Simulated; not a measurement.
# Mg2H4, r2SCAN: a self-consistent calculation at fixed positions

Program: an electronic-structure code (development build), plane waves with its own PAW datasets. The cell is strained, with displaced atoms. It was generated, and needn't be a real material.

## Input

Lengths are in Å, energies in eV and positions fractional. Keys for the starting density, mixing and convergence are left out.

```yaml
crystal:
  lattice:
    - [4.659166, 0.009577, 0.036591]
    - [0.009577, 4.678609, 0.023529]
    - [0.024228, 0.015579, 3.068235]
  atoms:
    - { symbol: Mg, position: [0.991334, 0.019205, 0.98494] }
    - { symbol: Mg, position: [0.50283, 0.473934, 0.523653] }
    - { symbol: H, position: [0.304381, 0.301014, 0.009759] }
    - { symbol: H, position: [0.18869, 0.793585, 0.531859] }
    - { symbol: H, position: [0.69047, 0.717766, 0.968487] }
    - { symbol: H, position: [0.792882, 0.184428, 0.498766] }
kpoints:
  mp_grid: { grid: [4, 4, 6], shift: [0.5, 0.0, 0.0] }
magnetization:
  spin_polarized: false
scf:
  occupations: { method: fermi_dirac, width: 0.0231 }
  lower_state_search: "off"
hamiltonian:
  pseudopotentials: { kind: paw }
  xc: r2scan
basis:
  ecutwfc: 500
```

## Result

- Free energy: -3917.9062 eV per cell, -652.9844 eV per atom (its zero depends on the PAW datasets)
- Energy extrapolated to zero smearing: -3917.9062 eV per cell
- Valence electrons: 24
- k-points at the start of the run: 48
- Spin: not polarised

Electrons near each atom are the smooth valence density's integral over a sphere (radii in Å: Mg 1.40, H 0.66). The spheres may overlap, only waves up to 11 Å⁻¹ are summed, and the values aren't ionic charges.

| Atom | Electrons |
|---|---|
| Mg 1 | 8.94 |
| Mg 2 | 8.92 |
| H 3 | 0.70 |
| H 4 | 0.67 |
| H 5 | 0.67 |
| H 6 | 0.71 |

Long-wave Fourier components of the smooth valence density, as its integral over the cell times exp(-iG·r), in electrons:

| h k l | d, Å | Re | Im |
|---|---|---|---|
| 0 1 0 | 4.678 | 0.20 | -2.21 |
| 1 0 0 | 4.659 | -0.07 | 0.61 |
| 1 1 0 | 3.308 | 14.9 | 0.85 |
| 1 -1 0 | 3.295 | 14.8 | 0.07 |
| 0 0 1 | 3.068 | 0.05 | 2.03 |
| 1 0 1 | 2.581 | 12.0 | -0.19 |
| 0 1 1 | 2.577 | 12.0 | -0.05 |
| 0 1 -1 | 2.554 | 12.1 | 0.60 |
| 1 0 -1 | 2.544 | 12.1 | 0.48 |
| 0 2 0 | 2.339 | 10.1 | 0.52 |
| 2 0 0 | 2.329 | 10.7 | 0.35 |
| 1 1 1 | 2.270 | -2.15 | 0.16 |
| 1 -1 1 | 2.250 | 2.34 | 3.71 |
| 1 -1 -1 | 2.241 | 2.07 | 0.75 |

This state isn't known to be the ground state.
